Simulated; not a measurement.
# Ba2CuWO6, r2SCAN: a self-consistent calculation at fixed positions

Program: an electronic-structure code (development build), plane waves with its own PAW datasets. The cell matches entry 1521256 of the Crystallography Open Database, at 1.037 times its volume per atom.

## Input

Lengths are in Å, energies in eV and positions fractional. Keys for the starting density, mixing and convergence are left out.

```yaml
crystal:
  lattice:
    - [0.0, 5.6322, 0.0]
    - [5.6322, 0.0, 0.0]
    - [2.8161, 2.8161, -4.370922]
  atoms:
    - { symbol: Ba, position: [0.75, 0.25, 0.5] }
    - { symbol: Ba, position: [0.25, 0.75, 0.5] }
    - { symbol: Cu, position: [0.0, 0.0, 0.0] }
    - { symbol: W, position: [0.5, 0.5, 0.0] }
    - { symbol: O, position: [0.238, 0.272, 0.0] }
    - { symbol: O, position: [0.272, 0.762, 0.0] }
    - { symbol: O, position: [0.762, 0.728, 0.0] }
    - { symbol: O, position: [0.728, 0.238, 0.0] }
    - { symbol: O, position: [0.28, 0.28, 0.44] }
    - { symbol: O, position: [0.72, 0.72, 0.56] }
kpoints:
  mp_grid: { grid: [4, 4, 4], shift: [0.0, 0.0, 0.5] }
magnetization:
  spin_polarized: false
scf:
  occupations: { method: cold, width: 0.0664 }
  lower_state_search: "off"
hamiltonian:
  pseudopotentials: { kind: paw }
  xc: r2scan
total_charge: 2
basis:
  ecutwfc: 500
```

## Result

- Free energy: -32396.5949 eV per cell, -3239.6595 eV per atom (its zero depends on the PAW datasets)
- Energy extrapolated to zero smearing: -32396.5961 eV per cell
- Valence electrons: 87
- k-points at the start of the run: 12
- Spin: not polarised

Electrons near each atom are the smooth valence density's integral over a sphere (radii in Å: Ba 1.40, Cu 1.40, W 1.40, O 0.95). The spheres may overlap, only waves up to 11 Å⁻¹ are summed, and the values aren't ionic charges.

| Atom | Electrons |
|---|---|
| Ba 1 | 7.29 |
| Ba 2 | 7.29 |
| Cu 3 | 18.31 |
| W 4 | 13.07 |
| O 5 | 5.61 |
| O 6 | 5.61 |
| O 7 | 5.61 |
| O 8 | 5.61 |
| O 9 | 5.62 |
| O 10 | 5.62 |

Long-wave Fourier components of the smooth valence density, as its integral over the cell times exp(-iG·r), in electrons:

| h k l | d, Å | Re | Im |
|---|---|---|---|
| 0 1 0 | 4.735 | 3.75 | 0.00 |
| 0 1 1 | 4.735 | 3.75 | 0.00 |
| 1 0 0 | 4.735 | 3.75 | 0.00 |
| 1 0 1 | 4.735 | 3.75 | 0.00 |
| 0 0 1 | 4.371 | 25.7 | 0.00 |
| 1 1 1 | 3.983 | 24.5 | 0.00 |
| 1 -1 0 | 3.983 | 24.5 | 0.00 |
| 1 1 0 | 2.944 | 19.3 | 0.00 |
| 1 1 2 | 2.944 | 19.3 | 0.00 |
| 1 -1 1 | 2.944 | 19.3 | 0.00 |
| 1 -1 -1 | 2.944 | 19.3 | 0.00 |
| 0 2 1 | 2.816 | 18.5 | 0.00 |
| 2 0 1 | 2.816 | 18.5 | 0.00 |
| 0 1 2 | 2.588 | 11.3 | 0.00 |

This state isn't known to be the ground state.
